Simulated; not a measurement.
# BiKS2, a composed functional: a self-consistent calculation at fixed positions

Program: an electronic-structure code (development build), plane waves with its own PAW datasets. The cell is disordered. It was generated, and needn't be a real material.

## Input

Lengths are in Å, energies in eV and positions fractional. Keys for the starting density, mixing and convergence are left out.

```yaml
crystal:
  lattice:
    - [5.796798, -0.724318, 0.644069]
    - [-0.471755, 5.541282, -0.424002]
    - [0.420103, 0.549416, 3.734555]
  atoms:
    - { symbol: Bi, position: [0.036615, 0.791015, 0.940177] }
    - { symbol: K, position: [0.843062, 0.224582, 0.460817] }
    - { symbol: S, position: [0.586093, 0.626798, 0.783189] }
    - { symbol: S, position: [0.391184, 0.793259, 0.329267] }
kpoints:
  mp_grid: { grid: [3, 4, 5], shift: [0.0, 0.0, 0.5] }
magnetization:
  spin_polarized: false
scf:
  occupations: { method: fermi_dirac, width: 0.0398 }
  lower_state_search: "off"
hamiltonian:
  pseudopotentials: { kind: paw }
  xc: { exchange: { rpw86: 0.54, pbe: 0.46 }, correlation: pbe }
basis:
  ecutwfc: 420
```

## Result

- Free energy: -15809.7515 eV per cell, -3952.4379 eV per atom (its zero depends on the PAW datasets)
- Energy extrapolated to zero smearing: -15809.7453 eV per cell
- Valence electrons: 36
- k-points at the start of the run: 31
- Spin: not polarised

Electrons near each atom are the smooth valence density's integral over a sphere (radii in Å: Bi 1.40, K 1.40, S 1.32). The spheres may overlap, only waves up to 11 Å⁻¹ are summed, and the values aren't ionic charges.

| Atom | Electrons |
|---|---|
| Bi 1 | 12.79 |
| K 2 | 7.86 |
| S 3 | 5.14 |
| S 4 | 5.17 |

Long-wave Fourier components of the smooth valence density, as the integral over the cell of the density times exp(-iG·r), in electrons:

| h k l | d, Å | Re | Im |
|---|---|---|---|
| 1 0 0 | 5.604 | 8.05 | 2.76 |
| 0 1 0 | 5.417 | 2.17 | 12.3 |
| 1 -1 0 | 4.441 | -3.82 | -3.03 |
| 0 0 1 | 3.701 | 2.19 | 2.42 |
| 1 1 0 | 3.510 | 11.5 | -0.34 |
| 1 0 1 | 3.452 | 4.28 | -3.22 |
| 0 1 1 | 3.220 | -3.45 | 9.70 |
| 1 -1 1 | 2.969 | 9.66 | -5.80 |
| 0 1 -1 | 2.914 | 3.91 | 12.5 |
| 1 1 1 | 2.856 | -3.86 | 8.52 |
| 1 0 -1 | 2.819 | 5.52 | -6.10 |
| 2 0 0 | 2.802 | 6.17 | 1.36 |
| 2 -1 0 | 2.763 | -5.83 | -7.26 |
| 1 -1 -1 | 2.732 | 0.87 | -14.7 |

This state isn't known to be the ground state.
